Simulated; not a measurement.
# Fe2S4Li2, PBE +U: a self-consistent calculation at fixed positions

Program: an electronic-structure code (development build), plane waves with its own PAW datasets. The cell is a known structure type with other elements put in, at an estimated volume. It was generated, and needn't be a real material.

## Input

Lengths are in Å, energies in eV and positions fractional. Keys for the starting density, mixing and convergence are left out.

```yaml
crystal:
  lattice:
    - [3.36850947, 0.0, 5.63302803]
    - [-1.68425474, 2.91721637, 0.0]
    - [3.36850947, 0.0, -5.63302803]
  atoms:
    - { symbol: Fe, position: [0.0, 0.0, 0.0], spin: 1.2 }
    - { symbol: Fe, position: [0.5, 0.0, 0.5], spin: 1.2 }
    - { symbol: S, position: [0.29165, 0.6667, 0.04165] }
    - { symbol: S, position: [0.79165, 0.6667, 0.54165] }
    - { symbol: S, position: [0.20835, 0.3333, 0.45835] }
    - { symbol: S, position: [0.70835, 0.3333, 0.95835] }
    - { symbol: Li, position: [0.25, 0.0, 0.75] }
    - { symbol: Li, position: [0.75, 0.0, 0.25] }
kpoints:
  mp_grid: { grid: [4, 6, 4], shift: [0.5, 0.0, 0.5] }
magnetization:
  spin_polarized: true
scf:
  occupations: { method: fermi_dirac }
hamiltonian:
  pseudopotentials: { kind: paw }
  xc: pbe
  hubbard:
    projectors: all-electron-ortho-atomic
    sites: [{ species: Fe, l: d, u_eff: 5.41 }]
basis:
  ecutwfc: 420
```

## Result

- Free energy: -12978.5391 eV per cell, -1622.3174 eV per atom (its zero depends on the PAW datasets)
- Energy extrapolated to zero smearing: -12978.4885 eV per cell
- Valence electrons: 62
- k-points at the start of the run: 48 (the crystal's symmetry wasn't imposed)
- Spin: collinear
- Total spin moment of the cell: about 6.0 μB

Electrons near each atom are the smooth valence density's integral over a sphere (radii in Å: Fe 1.40, S 1.32, Li 1.40). The spheres may overlap, only waves up to 11 Å⁻¹ are summed, and the values aren't ionic charges. The spin moments are the program's own, from other spheres that don't overlap.

| Atom | Electrons | Spin moment, μB |
|---|---|---|
| Fe 1 | 15.59 | 3.22 |
| Fe 2 | 15.59 | 3.22 |
| S 3 | 5.47 | -0.15 |
| S 4 | 5.46 | -0.16 |
| S 5 | 5.46 | -0.16 |
| S 6 | 5.47 | -0.15 |
| Li 7 | 3.31 | 0.00 |
| Li 8 | 3.31 | 0.00 |

Long-wave Fourier components of the smooth valence density, as its integral over the cell times exp(-iG·r), in electrons:

| h k l | d, Å | Re | Im |
|---|---|---|---|
| 1 0 -1 | 5.633 | 23.4 | 0.00 |
| 0 1 0 | 2.917 | 21.0 | 0.00 |
| 1 -1 1 | 2.917 | 21.0 | 0.00 |
| 1 0 1 | 2.917 | 21.0 | 0.00 |
| 2 0 -2 | 2.817 | 15.9 | 0.00 |
| 1 1 -1 | 2.591 | 24.1 | 0.00 |
| 1 -1 -1 | 2.591 | 10.4 | 0.00 |
| 0 1 -2 | 2.590 | 10.4 | 0.00 |
| 2 -1 0 | 2.590 | 24.1 | 0.00 |
| 0 0 2 | 2.590 | 24.0 | 0.00 |
| 2 0 0 | 2.590 | 10.5 | 0.00 |
| 1 1 -2 | 2.507 | 0.03 | 0.00 |
| 0 1 1 | 2.164 | 0.14 | 0.00 |
| 1 1 0 | 2.164 | 0.19 | 0.00 |

This state isn't known to be the ground state.
